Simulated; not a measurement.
# V4GaSe8, PBE: a self-consistent calculation at fixed positions

Program: an electronic-structure code (development build), plane waves with its own PAW datasets. The cell is a known structure type with other elements put in, at an estimated volume. It was generated, and needn't be a real material.

## Input

Lengths are in Å, energies in eV and positions fractional. Keys for the starting density, mixing and convergence are left out.

```yaml
crystal:
  lattice:
    - [0.0, 5.082737, 5.082737]
    - [5.082737, 0.0, 5.082737]
    - [5.082737, 5.082737, 0.0]
  atoms:
    - { symbol: V, position: [0.606, 0.606, 0.606] }
    - { symbol: V, position: [0.182, 0.606, 0.606] }
    - { symbol: V, position: [0.606, 0.606, 0.182] }
    - { symbol: V, position: [0.606, 0.182, 0.606] }
    - { symbol: Ga, position: [0.0, 0.0, 0.0] }
    - { symbol: Se, position: [0.3707, 0.3707, 0.3707] }
    - { symbol: Se, position: [0.8879, 0.3707, 0.3707] }
    - { symbol: Se, position: [0.3707, 0.3707, 0.8879] }
    - { symbol: Se, position: [0.3707, 0.8879, 0.3707] }
    - { symbol: Se, position: [0.8642, 0.8642, 0.8642] }
    - { symbol: Se, position: [0.4074, 0.8642, 0.8642] }
    - { symbol: Se, position: [0.8642, 0.8642, 0.4074] }
    - { symbol: Se, position: [0.8642, 0.4074, 0.8642] }
kpoints:
  mp_grid: { grid: [3, 3, 3], shift: [0.0, 0.0, 0.0] }
magnetization:
  spin_polarized: false
scf:
  occupations: { method: gaussian, width: 0.0531 }
  lower_state_search: "off"
hamiltonian:
  pseudopotentials: { kind: paw }
  xc: pbe
basis:
  ecutwfc: 420
```

## Result

- Free energy: -59194.3353 eV per cell, -4553.4104 eV per atom (its zero depends on the PAW datasets)
- Energy extrapolated to zero smearing: -59194.3284 eV per cell
- Valence electrons: 193
- k-points at the start of the run: 4
- Spin: not polarised

Electrons near each atom are the smooth valence density's integral over a sphere (radii in Å: V 1.40, Ga 1.40, Se 1.40). The spheres may overlap, only waves up to 11 Å⁻¹ are summed, and the values aren't ionic charges.

| Atom | Electrons |
|---|---|
| V 1 | 12.33 |
| V 2 | 12.33 |
| V 3 | 12.33 |
| V 4 | 12.33 |
| Ga 5 | 12.28 |
| Se 6 | 15.18 |
| Se 7 | 15.18 |
| Se 8 | 15.18 |
| Se 9 | 15.18 |
| Se 10 | 15.11 |
| Se 11 | 15.11 |
| Se 12 | 15.11 |
| Se 13 | 15.11 |

Long-wave Fourier components of the smooth valence density, as its integral over the cell times exp(-iG·r), in electrons:

| h k l | d, Å | Re | Im |
|---|---|---|---|
| 0 0 1 | 5.869 | -12.9 | 13.2 |
| 0 1 0 | 5.869 | -12.9 | 13.2 |
| 1 0 0 | 5.869 | -12.9 | 13.2 |
| 1 1 1 | 5.869 | -12.9 | -13.2 |
| 0 1 1 | 5.083 | 11.0 | 0.00 |
| 1 0 1 | 5.083 | 11.0 | 0.00 |
| 1 1 0 | 5.083 | 11.0 | 0.00 |
| 0 1 -1 | 3.594 | 12.9 | 0.00 |
| 1 0 -1 | 3.594 | 12.9 | 0.00 |
| 1 1 2 | 3.594 | 12.9 | 0.00 |
| 1 2 1 | 3.594 | 12.9 | 0.00 |
| 1 -1 0 | 3.594 | 12.9 | 0.00 |
| 2 1 1 | 3.594 | 12.9 | 0.00 |
| 0 1 2 | 3.065 | 17.7 | 10.5 |

This state isn't known to be the ground state.
